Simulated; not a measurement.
# Ge4Pd4, PBE: a self-consistent calculation at fixed positions

Program: an electronic-structure code (development build), plane waves with its own PAW datasets. The cell is a known structure type with other elements put in, at an estimated volume. It was generated, and needn't be a real material.

## Input

Lengths are in Å, energies in eV and positions fractional. Keys for the starting density, mixing and convergence are left out.

```yaml
crystal:
  lattice:
    - [5.81204446, 0.0, 0.0]
    - [0.0, 3.50845842, 0.0]
    - [0.0, 0.0, 6.3667302]
  atoms:
    - { symbol: Ge, position: [0.177, 0.25, 0.5722] }
    - { symbol: Ge, position: [0.323, 0.75, 0.0722] }
    - { symbol: Ge, position: [0.677, 0.25, 0.9278] }
    - { symbol: Ge, position: [0.823, 0.75, 0.4278] }
    - { symbol: Pd, position: [0.0043, 0.25, 0.1906] }
    - { symbol: Pd, position: [0.4957, 0.75, 0.6906] }
    - { symbol: Pd, position: [0.5043, 0.25, 0.3094] }
    - { symbol: Pd, position: [0.9957, 0.75, 0.8094] }
kpoints:
  mp_grid: { grid: [3, 5, 3], shift: [0.5, 0.5, 0.0] }
magnetization:
  spin_polarized: false
scf:
  occupations: { method: fermi_dirac, width: 0.0129 }
  lower_state_search: "off"
hamiltonian:
  pseudopotentials: { kind: paw }
  xc: pbe
basis:
  ecutwfc: 420
```

## Result

- Free energy: -45074.9123 eV per cell, -5634.3640 eV per atom (its zero depends on the PAW datasets)
- Energy extrapolated to zero smearing: -45074.9120 eV per cell
- Valence electrons: 128
- k-points at the start of the run: 12
- Spin: not polarised

Electrons near each atom are the smooth valence density's integral over a sphere (radii in Å: Ge 1.40, Pd 1.40). The spheres may overlap, only waves up to 11 Å⁻¹ are summed, and the values aren't ionic charges.

| Atom | Electrons |
|---|---|
| Ge 1 | 13.03 |
| Ge 2 | 13.03 |
| Ge 3 | 13.03 |
| Ge 4 | 13.03 |
| Pd 5 | 17.50 |
| Pd 6 | 17.50 |
| Pd 7 | 17.50 |
| Pd 8 | 17.50 |

Long-wave Fourier components of the smooth valence density, as its integral over the cell times exp(-iG·r), in electrons:

| h k l | d, Å | Re | Im |
|---|---|---|---|
| 1 0 1 | 4.293 | 2.89 | 0.00 |
| 1 0 -1 | 4.293 | 2.89 | 0.00 |
| 0 0 2 | 3.183 | -11.3 | 0.00 |
| 0 1 1 | 3.073 | -27.0 | 0.00 |
| 0 1 -1 | 3.073 | 27.0 | 0.00 |
| 2 0 0 | 2.906 | 22.3 | 0.00 |
| 1 0 2 | 2.792 | -26.8 | 0.00 |
| 1 0 -2 | 2.792 | 26.8 | 0.00 |
| 1 1 1 | 2.716 | 28.8 | 0.00 |
| 1 1 -1 | 2.716 | 28.8 | 0.00 |
| 1 -1 1 | 2.716 | -28.8 | 0.00 |
| 1 -1 -1 | 2.716 | -28.8 | 0.00 |
| 2 0 1 | 2.644 | 10.4 | 0.00 |
| 2 0 -1 | 2.644 | -10.4 | 0.00 |

This state isn't known to be the ground state.
